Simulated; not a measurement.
# Co5Dy, PBE: a self-consistent calculation at fixed positions

Program: an electronic-structure code (development build), plane waves with its own PAW datasets. The cell matches entry 1540135 of the Crystallography Open Database, at 0.974 times its volume per atom.

## Input

Lengths are in Å, energies in eV and positions fractional. Keys for the starting density, mixing and convergence are left out.

```yaml
crystal:
  lattice:
    - [4.87269135, 0.0, 0.0]
    - [-2.43634567, 4.21987362, 0.0]
    - [0.0, 0.0, 3.95484916]
  atoms:
    - { symbol: Co, position: [0.5, 0.0, 0.5], spin: 3.0 }
    - { symbol: Co, position: [0.5, 0.5, 0.5], spin: -3.0 }
    - { symbol: Co, position: [0.0, 0.5, 0.5], spin: 3.0 }
    - { symbol: Dy, position: [0.0, 0.0, 0.0], spin: -5.0 }
    - { symbol: Co, position: [0.3333, 0.6667, 0.0], spin: 3.0 }
    - { symbol: Co, position: [0.6666, 0.3333, 0.0], spin: -3.0 }
kpoints:
  mp_grid: { grid: [4, 4, 5], shift: [0.0, 0.0, 0.0] }
magnetization:
  spin_polarized: true
scf:
  occupations: { method: fermi_dirac }
hamiltonian:
  pseudopotentials: { kind: paw }
  xc: pbe
basis:
  ecutwfc: 420
```

## Result

- Free energy: -36236.8710 eV per cell, -6039.4785 eV per atom (its zero depends on the PAW datasets)
- Energy extrapolated to zero smearing: -36236.6943 eV per cell
- Valence electrons: 105
- k-points at the start of the run: 42 (the crystal's symmetry wasn't imposed)
- Spin: collinear
- Total spin moment of the cell: about -12.1 μB

Electrons near each atom are the smooth valence density's integral over a sphere (radii in Å: Co 1.39, Dy 1.40). The spheres may overlap, only waves up to 11 Å⁻¹ are summed, and the values aren't ionic charges. The spin moments are the program's own, from other spheres that don't overlap.

| Atom | Electrons | Spin moment, μB |
|---|---|---|
| Co 1 | 17.00 | -1.58 |
| Co 2 | 17.00 | -1.58 |
| Co 3 | 17.00 | -1.58 |
| Dy 4 | 17.93 | -4.66 |
| Co 5 | 16.98 | -1.57 |
| Co 6 | 16.98 | -1.57 |

Long-wave Fourier components of the smooth valence density, as its integral over the cell times exp(-iG·r), in electrons:

| h k l | d, Å | Re | Im |
|---|---|---|---|
| 1 0 0 | 4.220 | -13.5 | 0.00 |
| 1 -1 0 | 4.220 | -13.5 | 0.00 |
| 0 1 0 | 4.220 | -13.5 | 0.00 |
| 0 0 1 | 3.955 | 0.77 | 0.00 |
| 1 0 1 | 2.886 | 12.2 | 0.00 |
| 1 0 -1 | 2.886 | 12.2 | 0.00 |
| 1 -1 1 | 2.886 | 12.2 | 0.00 |
| 1 -1 -1 | 2.886 | 12.2 | 0.00 |
| 0 1 1 | 2.886 | 12.2 | 0.00 |
| 0 1 -1 | 2.886 | 12.2 | 0.00 |
| 2 -1 0 | 2.436 | 21.6 | 0.01 |
| 1 1 0 | 2.436 | 21.6 | 0.01 |
| 1 -2 0 | 2.436 | 21.6 | 0.01 |
| 2 0 0 | 2.110 | 29.0 | -0.01 |

This state isn't known to be the ground state. An open f shell has many self-consistent states, and a run often ends in a higher one.
